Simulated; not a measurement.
# O8F2Co2, PBEsol: a self-consistent calculation at fixed positions

Program: an electronic-structure code (development build), plane waves with its own PAW datasets. The cell is a known structure type with other elements put in, at an estimated volume. It was generated, and needn't be a real material.

## Input

Lengths are in Å, energies in eV and positions fractional. Keys for the starting density, mixing and convergence are left out.

```yaml
crystal:
  lattice:
    - [4.499022, 0.0, 0.0]
    - [0.0, 5.479312, 0.0]
    - [0.0, 0.0, 4.77042]
  atoms:
    - { symbol: O, position: [0.254, 0.3757, 0.3939] }
    - { symbol: O, position: [0.746, 0.3757, 0.1061] }
    - { symbol: O, position: [0.746, 0.6243, 0.6061] }
    - { symbol: O, position: [0.254, 0.6243, 0.8939] }
    - { symbol: F, position: [0.0, 0.1773, 0.25] }
    - { symbol: F, position: [0.0, 0.8227, 0.75] }
    - { symbol: O, position: [0.2176, 0.108, 0.9321] }
    - { symbol: O, position: [0.7824, 0.108, 0.5679] }
    - { symbol: O, position: [0.7824, 0.892, 0.0679] }
    - { symbol: O, position: [0.2176, 0.892, 0.4321] }
    - { symbol: Co, position: [0.5, 0.6712, 0.25] }
    - { symbol: Co, position: [0.5, 0.3288, 0.75] }
kpoints:
  mp_grid: { grid: [4, 4, 4], shift: [0.0, 0.0, 0.0] }
magnetization:
  spin_polarized: false
scf:
  occupations: { method: fermi_dirac }
  lower_state_search: "off"
hamiltonian:
  pseudopotentials: { kind: paw }
  xc: pbesol
basis:
  ecutwfc: 420
```

## Result

- Free energy: -16236.1868 eV per cell, -1353.0156 eV per atom (its zero depends on the PAW datasets)
- Energy extrapolated to zero smearing: -16235.9262 eV per cell
- Valence electrons: 96
- k-points at the start of the run: 30
- Spin: not polarised

Electrons near each atom are the smooth valence density's integral over a sphere (radii in Å: O 0.95, F 0.96, Co 1.39). The spheres may overlap, only waves up to 11 Å⁻¹ are summed, and the values aren't ionic charges.

| Atom | Electrons |
|---|---|
| O 1 | 5.36 |
| O 2 | 5.36 |
| O 3 | 5.36 |
| O 4 | 5.36 |
| F 5 | 6.47 |
| F 6 | 6.47 |
| O 7 | 5.27 |
| O 8 | 5.27 |
| O 9 | 5.27 |
| O 10 | 5.27 |
| Co 11 | 16.84 |
| Co 12 | 16.84 |

Long-wave Fourier components of the smooth valence density, as its integral over the cell times exp(-iG·r), in electrons:

| h k l | d, Å | Re | Im |
|---|---|---|---|
| 0 1 0 | 5.479 | -7.34 | 0.00 |
| 1 0 0 | 4.499 | -13.1 | 0.00 |
| 0 1 1 | 3.598 | 10.2 | 0.00 |
| 0 1 -1 | 3.598 | -10.2 | 0.00 |
| 1 1 0 | 3.477 | 20.6 | 0.00 |
| 1 -1 0 | 3.477 | 20.6 | 0.00 |
| 1 1 1 | 2.810 | -28.8 | 0.00 |
| 1 1 -1 | 2.810 | 28.7 | 0.00 |
| 1 -1 1 | 2.810 | 28.8 | 0.00 |
| 1 -1 -1 | 2.810 | -28.7 | 0.00 |
| 0 2 0 | 2.740 | -15.3 | 0.00 |
| 0 0 2 | 2.385 | -17.9 | 0.00 |
| 0 2 1 | 2.376 | -10.7 | 0.00 |
| 0 2 -1 | 2.376 | 10.7 | 0.00 |

This state isn't known to be the ground state.
